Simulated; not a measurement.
# Gd2Pb2Au, r2SCAN +U: a self-consistent calculation at fixed positions

Program: an electronic-structure code (development build), plane waves with its own PAW datasets. The cell is a crystal's, with a point defect. It was generated, and needn't be a real material.

## Input

Lengths are in Å, energies in eV and positions fractional. Keys for the starting density, mixing and convergence are left out.

```yaml
crystal:
  lattice:
    - [-3.146292, 6.446105, 3.080226]
    - [3.376006, -0.063663, 3.437266]
    - [3.317319, 3.311054, -0.004976]
  atoms:
    - { symbol: Gd, position: [0.249489, 0.753424, 0.4906] }
    - { symbol: Gd, position: [0.757598, 0.277744, 0.484081] }
    - { symbol: Pb, position: [0.006048, 0.022335, 0.001464] }
    - { symbol: Pb, position: [0.496112, 0.498905, 0.019437] }
    - { symbol: Au, position: [0.129452, 0.363707, 0.242223] }
kpoints:
  mp_grid: { grid: [3, 4, 5], shift: [0.5, 0.5, 0.5] }
magnetization:
  spin_polarized: false
scf:
  occupations: { method: fermi_dirac, width: 0.0886 }
hamiltonian:
  pseudopotentials: { kind: paw }
  xc: r2scan
  hubbard:
    projectors: all-electron-ortho-atomic
    sites: [{ species: Gd, l: f, u_eff: 3.56 }]
basis:
  ecutwfc: 500
```

## Result

- Free energy: -55683.0016 eV per cell, -11136.6003 eV per atom (its zero depends on the PAW datasets)
- Energy extrapolated to zero smearing: -55682.9388 eV per cell
- Valence electrons: 83
- k-points at the start of the run: 30
- Spin: not polarised

Electrons near each atom are the smooth valence density's integral over a sphere (radii in Å: Gd 1.40, Pb 1.40, Au 1.40). The spheres may overlap, only waves up to 11 Å⁻¹ are summed, and the values aren't ionic charges.

| Atom | Electrons |
|---|---|
| Gd 1 | 15.98 |
| Gd 2 | 15.91 |
| Pb 3 | 12.22 |
| Pb 4 | 12.19 |
| Au 5 | 18.18 |

Eigenvalues of the Hubbard occupation matrices (for one spin):

- Gd 1 4f: 0.00 0.00 0.00 0.96 0.96 0.97 0.98
- Gd 2 4f: 0.00 0.00 0.00 0.96 0.97 0.98 0.99

Long-wave Fourier components of the smooth valence density, as its integral over the cell times exp(-iG·r), in electrons:

| h k l | d, Å | Re | Im |
|---|---|---|---|
| 1 0 0 | 7.320 | 12.8 | -13.5 |
| 0 1 0 | 4.137 | -11.7 | -12.3 |
| 0 1 1 | 4.027 | -9.92 | 8.53 |
| 1 0 1 | 4.025 | -10.1 | -9.89 |
| 1 -1 0 | 3.931 | -5.11 | 13.4 |
| 0 0 1 | 3.842 | -5.84 | -17.3 |
| 1 1 1 | 3.834 | -7.90 | 12.4 |
| 2 0 0 | 3.660 | -7.20 | -12.8 |
| 1 1 0 | 3.343 | 26.5 | -4.50 |
| 1 -1 -1 | 3.285 | 26.5 | 3.80 |
| 2 0 1 | 3.279 | 26.3 | -0.44 |
| 2 -1 0 | 3.038 | 9.84 | 7.52 |
| 1 0 -1 | 3.000 | 7.95 | 6.50 |
| 2 1 1 | 2.992 | 5.21 | 7.86 |

This state isn't known to be the ground state.
